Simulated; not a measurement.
# Nb6Ir2, a composed functional: a self-consistent calculation at fixed positions

Program: an electronic-structure code (development build), plane waves with its own PAW datasets. The cell is a known structure type with other elements put in, at an estimated volume. It was generated, and needn't be a real material.

## Input

Lengths are in Å, energies in eV and positions fractional. Keys for the starting density, mixing and convergence are left out.

```yaml
crystal:
  lattice:
    - [5.090243, 0.0, 0.0]
    - [0.0, 5.090243, 0.0]
    - [0.0, 0.0, 5.090243]
  atoms:
    - { symbol: Nb, position: [0.25, 0.0, 0.5] }
    - { symbol: Nb, position: [0.5, 0.75, 0.0] }
    - { symbol: Nb, position: [0.75, 0.0, 0.5] }
    - { symbol: Nb, position: [0.5, 0.25, 0.0] }
    - { symbol: Nb, position: [0.0, 0.5, 0.75] }
    - { symbol: Nb, position: [0.0, 0.5, 0.25] }
    - { symbol: Ir, position: [0.0, 0.0, 0.0] }
    - { symbol: Ir, position: [0.5, 0.5, 0.5] }
kpoints:
  mp_grid: { grid: [4, 4, 4], shift: [0.5, 0.5, 0.5] }
magnetization:
  spin_polarized: false
scf:
  occupations: { method: fermi_dirac }
  lower_state_search: "off"
hamiltonian:
  pseudopotentials: { kind: paw }
  xc: { exchange: { slater: 0.46, rpbe: 0.54 }, correlation: pbe }
basis:
  ecutwfc: 420
```

## Result

- Free energy: -50463.8414 eV per cell, -6307.9802 eV per atom (its zero depends on the PAW datasets)
- Energy extrapolated to zero smearing: -50463.7337 eV per cell
- Valence electrons: 112
- k-points at the start of the run: 4
- Spin: not polarised

Electrons near each atom are the smooth valence density's integral over a sphere (radii in Å: Nb 1.40, Ir 1.40). The spheres may overlap, only waves up to 11 Å⁻¹ are summed, and the values aren't ionic charges.

| Atom | Electrons |
|---|---|
| Nb 1 | 11.61 |
| Nb 2 | 11.61 |
| Nb 3 | 11.61 |
| Nb 4 | 11.61 |
| Nb 5 | 11.61 |
| Nb 6 | 11.61 |
| Ir 7 | 16.14 |
| Ir 8 | 16.14 |

Long-wave Fourier components of the smooth valence density, as its integral over the cell times exp(-iG·r), in electrons:

| h k l | d, Å | Re | Im |
|---|---|---|---|
| 0 1 1 | 3.599 | 6.90 | 0.00 |
| 0 1 -1 | 3.599 | 6.90 | 0.00 |
| 1 0 1 | 3.599 | 6.90 | 0.00 |
| 1 0 -1 | 3.599 | 6.90 | 0.00 |
| 1 1 0 | 3.599 | 6.90 | 0.00 |
| 1 -1 0 | 3.599 | 6.90 | 0.00 |
| 0 0 2 | 2.545 | 27.7 | 0.00 |
| 0 2 0 | 2.545 | 27.7 | 0.00 |
| 2 0 0 | 2.545 | 27.7 | 0.00 |
| 0 1 2 | 2.276 | 18.5 | 0.00 |
| 0 1 -2 | 2.276 | 18.5 | 0.00 |
| 0 2 1 | 2.276 | -18.5 | 0.00 |
| 0 2 -1 | 2.276 | -18.5 | 0.00 |
| 1 0 2 | 2.276 | -18.5 | 0.00 |

This state isn't known to be the ground state.
